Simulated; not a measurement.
# Ir2Tm2, PBE: a self-consistent calculation at fixed positions

Program: an electronic-structure code (development build), plane waves with its own PAW datasets. The cell is disordered. It was generated, and needn't be a real material.

## Input

Lengths are in Å, energies in eV and positions fractional. Keys for the starting density, mixing and convergence are left out.

```yaml
crystal:
  lattice:
    - [3.981432, 0.697262, -0.130645]
    - [-0.277702, 4.300517, -0.137419]
    - [-0.77356, -0.223924, 4.744225]
  atoms:
    - { symbol: Ir, position: [0.454186, 0.901816, 0.010472] }
    - { symbol: Ir, position: [0.849532, 0.444037, 0.925898] }
    - { symbol: Tm, position: [0.89416, 0.914892, 0.583887] }
    - { symbol: Tm, position: [0.393772, 0.445765, 0.363961] }
kpoints:
  mp_grid: { grid: [5, 4, 4], shift: [0.0, 0.0, 0.0] }
magnetization:
  spin_polarized: false
scf:
  occupations: { method: fermi_dirac }
  lower_state_search: "off"
hamiltonian:
  pseudopotentials: { kind: paw }
  xc: pbe
basis:
  ecutwfc: 420
```

## Result

- Free energy: -49693.4417 eV per cell, -12423.3604 eV per atom (its zero depends on the PAW datasets)
- Energy extrapolated to zero smearing: -49693.0859 eV per cell
- Valence electrons: 80
- k-points at the start of the run: 42
- Spin: not polarised

Electrons near each atom are the smooth valence density's integral over a sphere (radii in Å: Ir 1.40, Tm 1.40). The spheres may overlap, only waves up to 11 Å⁻¹ are summed, and the values aren't ionic charges.

| Atom | Electrons |
|---|---|
| Ir 1 | 15.97 |
| Ir 2 | 16.01 |
| Tm 3 | 21.17 |
| Tm 4 | 21.14 |

Long-wave Fourier components of the smooth valence density, as its integral over the cell times exp(-iG·r), in electrons:

| h k l | d, Å | Re | Im |
|---|---|---|---|
| 0 0 1 | 4.712 | -3.50 | 0.39 |
| 0 1 0 | 4.281 | -3.12 | 6.30 |
| 1 0 0 | 3.945 | -4.60 | 6.49 |
| 1 0 -1 | 3.359 | 9.77 | -17.6 |
| 0 1 -1 | 3.245 | 3.97 | -14.5 |
| 0 1 1 | 3.097 | -8.41 | 12.7 |
| 1 1 0 | 3.055 | 5.30 | 10.6 |
| 1 1 -1 | 2.808 | -24.1 | -31.8 |
| 1 0 1 | 2.773 | -21.6 | 19.9 |
| 1 -1 0 | 2.768 | 12.9 | 4.62 |
| 1 -1 -1 | 2.504 | -39.1 | -0.42 |
| 1 1 1 | 2.373 | -10.2 | -34.1 |
| 0 0 2 | 2.356 | 16.3 | 6.50 |
| 1 -1 1 | 2.285 | -26.9 | -10.5 |

This state isn't known to be the ground state.
